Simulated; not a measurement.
# Tm2In2Au4, PBE: a self-consistent calculation at fixed positions

Program: an electronic-structure code (development build), plane waves with its own PAW datasets. The cell is a known structure type with other elements put in, at an estimated volume. It was generated, and needn't be a real material.

## Input

Lengths are in Å, energies in eV and positions fractional. Keys for the starting density, mixing and convergence are left out.

```yaml
crystal:
  lattice:
    - [0.0, 3.40328956, 3.40328956]
    - [3.40328956, 0.0, 3.40328956]
    - [6.80657911, 6.80657911, 0.0]
  atoms:
    - { symbol: Tm, position: [0.5, 0.5, 0.25], spin: 2.0 }
    - { symbol: Tm, position: [0.5, 0.5, 0.75], spin: -2.0 }
    - { symbol: In, position: [0.0, 0.0, 0.0] }
    - { symbol: In, position: [0.0, 0.0, 0.5] }
    - { symbol: Au, position: [0.25, 0.25, 0.125] }
    - { symbol: Au, position: [0.25, 0.25, 0.625] }
    - { symbol: Au, position: [0.75, 0.75, 0.375] }
    - { symbol: Au, position: [0.75, 0.75, 0.875] }
kpoints:
  mp_grid: { grid: [5, 5, 3], shift: [0.0, 0.0, 0.0] }
magnetization:
  spin_polarized: true
scf:
  occupations: { method: gaussian, width: 0.2153 }
hamiltonian:
  pseudopotentials: { kind: paw }
  xc: pbe
basis:
  ecutwfc: 420
```

## Result

- Free energy: -89621.1199 eV per cell, -11202.6400 eV per atom (its zero depends on the PAW datasets)
- Energy extrapolated to zero smearing: -89620.9188 eV per cell
- Valence electrons: 148
- k-points at the start of the run: 38 (the crystal's symmetry wasn't imposed)
- Spin: collinear
- Total spin moment of the cell: about 0.0 μB

Electrons near each atom are the smooth valence density's integral over a sphere (radii in Å: Tm 1.40, In 1.40, Au 1.40). The spheres may overlap, only waves up to 11 Å⁻¹ are summed, and the values aren't ionic charges. The spin moments are the program's own, from other spheres that don't overlap.

| Atom | Electrons | Spin moment, μB |
|---|---|---|
| Tm 1 | 20.99 | 1.39 |
| Tm 2 | 20.99 | -1.39 |
| In 3 | 11.50 | 0.00 |
| In 4 | 11.50 | 0.00 |
| Au 5 | 17.90 | 0.00 |
| Au 6 | 17.90 | 0.00 |
| Au 7 | 17.90 | 0.00 |
| Au 8 | 17.90 | 0.00 |

Long-wave Fourier components of the smooth valence density, as its integral over the cell times exp(-iG·r), in electrons:

| h k l | d, Å | Re | Im |
|---|---|---|---|
| 0 1 0 | 3.930 | -17.5 | 0.00 |
| 1 0 0 | 3.930 | -17.5 | 0.00 |
| 1 1 2 | 3.930 | -17.5 | 0.00 |
| 0 0 2 | 3.930 | -17.5 | 0.00 |
| 1 1 0 | 3.403 | -1.47 | 0.00 |
| 0 1 2 | 3.403 | -1.48 | 0.00 |
| 1 0 2 | 3.403 | -1.48 | 0.00 |
| 1 2 2 | 2.406 | 76.1 | 0.00 |
| 1 -1 0 | 2.406 | 76.1 | 0.00 |
| 2 1 2 | 2.406 | 76.1 | 0.00 |
| 0 1 -2 | 2.406 | 76.1 | 0.00 |
| 1 0 -2 | 2.406 | 76.1 | 0.00 |
| 1 1 4 | 2.406 | 76.1 | 0.00 |
| 2 2 2 | 2.052 | -14.0 | 0.00 |

This state isn't known to be the ground state. An open f shell has many self-consistent states, and a run often ends in a higher one.
